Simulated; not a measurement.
# Si2Mn2Tm, r2SCAN: a self-consistent calculation at fixed positions

Program: an electronic-structure code (development build), plane waves with its own PAW datasets. The cell is a known structure type with other elements put in, then strained and with its atoms displaced. It was generated, and needn't be a real material.

## Input

Lengths are in Å, energies in eV and positions fractional. Keys for the starting density, mixing and convergence are left out.

```yaml
crystal:
  lattice:
    - [4.16017, 0.034459, -0.046709]
    - [-2.050243, 3.564028, -0.013462]
    - [-0.078292, -0.071257, 6.859203]
  atoms:
    - { symbol: Si, position: [0.31152, 0.649134, 0.281502] }
    - { symbol: Si, position: [0.638394, 0.324836, 0.744501] }
    - { symbol: Mn, position: [0.37003, 0.673547, 0.607522], spin: 4.5 }
    - { symbol: Mn, position: [0.645304, 0.324757, 0.394698], spin: -4.5 }
    - { symbol: Tm, position: [0.01007, 0.026338, 0.980062], spin: 2.0 }
kpoints:
  mp_grid: { grid: [5, 5, 3], shift: [0.5, 0.5, 0.0] }
magnetization:
  spin_polarized: true
scf:
  occupations: { method: cold, width: 0.0818 }
hamiltonian:
  pseudopotentials: { kind: paw }
  xc: r2scan
basis:
  ecutwfc: 500
```

## Result

- Free energy: -22009.8771 eV per cell, -4401.9754 eV per atom (its zero depends on the PAW datasets)
- Energy extrapolated to zero smearing: -22009.8752 eV per cell
- Valence electrons: 61
- k-points at the start of the run: 38
- Spin: collinear
- Total spin moment of the cell: about 1.7 μB

Electrons near each atom are the smooth valence density's integral over a sphere (radii in Å: Si 1.40, Mn 1.40, Tm 1.40). The spheres may overlap, only waves up to 11 Å⁻¹ are summed, and the values aren't ionic charges. The spin moments are the program's own, from other spheres that don't overlap.

| Atom | Electrons | Spin moment, μB |
|---|---|---|
| Si 1 | 3.57 | 0.07 |
| Si 2 | 3.57 | -0.08 |
| Mn 3 | 14.43 | 3.37 |
| Mn 4 | 14.33 | -3.55 |
| Tm 5 | 20.68 | 1.70 |

Long-wave Fourier components of the smooth valence density, as its integral over the cell times exp(-iG·r), in electrons:

| h k l | d, Å | Re | Im |
|---|---|---|---|
| 0 0 1 | 6.857 | -1.66 | 2.83 |
| 1 0 0 | 3.622 | 0.53 | -0.68 |
| 0 1 0 | 3.580 | 4.70 | -3.04 |
| 1 -1 0 | 3.571 | 6.89 | 2.09 |
| 0 0 2 | 3.428 | 18.5 | 4.62 |
| 1 0 -1 | 3.243 | 19.3 | -2.44 |
| 0 1 -1 | 3.201 | 33.0 | -4.79 |
| 1 -1 -1 | 3.179 | 32.6 | -1.60 |
| 1 0 1 | 3.164 | 34.9 | -0.32 |
| 1 -1 1 | 3.156 | 12.2 | 3.96 |
| 0 1 1 | 3.147 | 14.2 | -0.66 |
| 1 0 -2 | 2.528 | 24.4 | -4.62 |
| 0 1 -2 | 2.502 | -4.18 | -5.77 |
| 1 -1 -2 | 2.485 | -3.50 | -1.15 |

This state isn't known to be the ground state. An open f shell has many self-consistent states, and a run often ends in a higher one.
